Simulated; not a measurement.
# Sc3SnSi, PBEsol with spin-orbit coupling: a self-consistent calculation at fixed positions

Program: an electronic-structure code (development build), plane waves with its own PAW datasets. The cell is a known structure type with other elements put in, then strained and with its atoms displaced. It was generated, and needn't be a real material.

## Input

Lengths are in Å, energies in eV and positions fractional. Keys for the starting density, mixing and convergence are left out.

```yaml
crystal:
  lattice:
    - [4.699328, -0.069549, 0.041329]
    - [-0.069549, 4.525873, 0.016188]
    - [0.041329, 0.016188, 4.710285]
  atoms:
    - { symbol: Sc, position: [0.98474, 0.51535, 0.447322] }
    - { symbol: Sc, position: [0.483164, 0.015788, 0.535088] }
    - { symbol: Sc, position: [0.482891, 0.482416, 0.008823] }
    - { symbol: Sn, position: [0.022396, 0.020311, 0.036165] }
    - { symbol: Si, position: [0.461403, 0.490123, 0.502435] }
kpoints:
  mp_grid: { grid: [4, 4, 4], shift: [0.0, 0.5, 0.0] }
magnetization:
  noncollinear: true
  spin_orbit: true
scf:
  occupations: { method: methfessel_paxton, width: 0.1977 }
hamiltonian:
  pseudopotentials: { kind: paw_fr }
  xc: pbesol
basis:
  ecutwfc: 420
```

## Result

- Free energy: -12908.2157 eV per cell, -2581.6431 eV per atom (its zero depends on the PAW datasets)
- Energy extrapolated to zero smearing: -12908.2142 eV per cell
- Valence electrons: 51
- k-points at the start of the run: 32
- Spin: spinor wavefunctions, with every site's spin moment under 0.01 μB

Electrons near each atom are the smooth valence density's integral over a sphere (radii in Å: Sc 1.40, Sn 1.40, Si 1.40). The spheres may overlap, only waves up to 11 Å⁻¹ are summed, and the values aren't ionic charges.

| Atom | Electrons |
|---|---|
| Sc 1 | 9.87 |
| Sc 2 | 9.97 |
| Sc 3 | 9.86 |
| Sn 4 | 12.33 |
| Si 5 | 4.42 |

Long-wave Fourier components of the smooth valence density, as its integral over the cell times exp(-iG·r), in electrons:

| h k l | d, Å | Re | Im |
|---|---|---|---|
| 0 0 1 | 4.710 | 0.23 | -3.84 |
| 1 0 0 | 4.697 | -0.12 | -3.17 |
| 0 1 0 | 4.524 | -0.13 | -2.49 |
| 1 0 1 | 3.356 | 3.67 | -6.89 |
| 1 -1 0 | 3.309 | 3.86 | -2.58 |
| 1 0 -1 | 3.297 | 3.44 | 3.84 |
| 0 1 1 | 3.275 | 3.17 | 0.39 |
| 0 1 -1 | 3.251 | 3.00 | -3.76 |
| 1 1 0 | 3.210 | 2.91 | -0.42 |
| 1 -1 1 | 2.716 | 23.0 | 0.58 |
| 1 -1 -1 | 2.699 | 23.1 | 3.30 |
| 1 1 1 | 2.674 | 22.3 | -2.15 |
| 1 1 -1 | 2.631 | 22.6 | 0.42 |
| 0 0 2 | 2.355 | 19.5 | -2.36 |

This state isn't known to be the ground state.
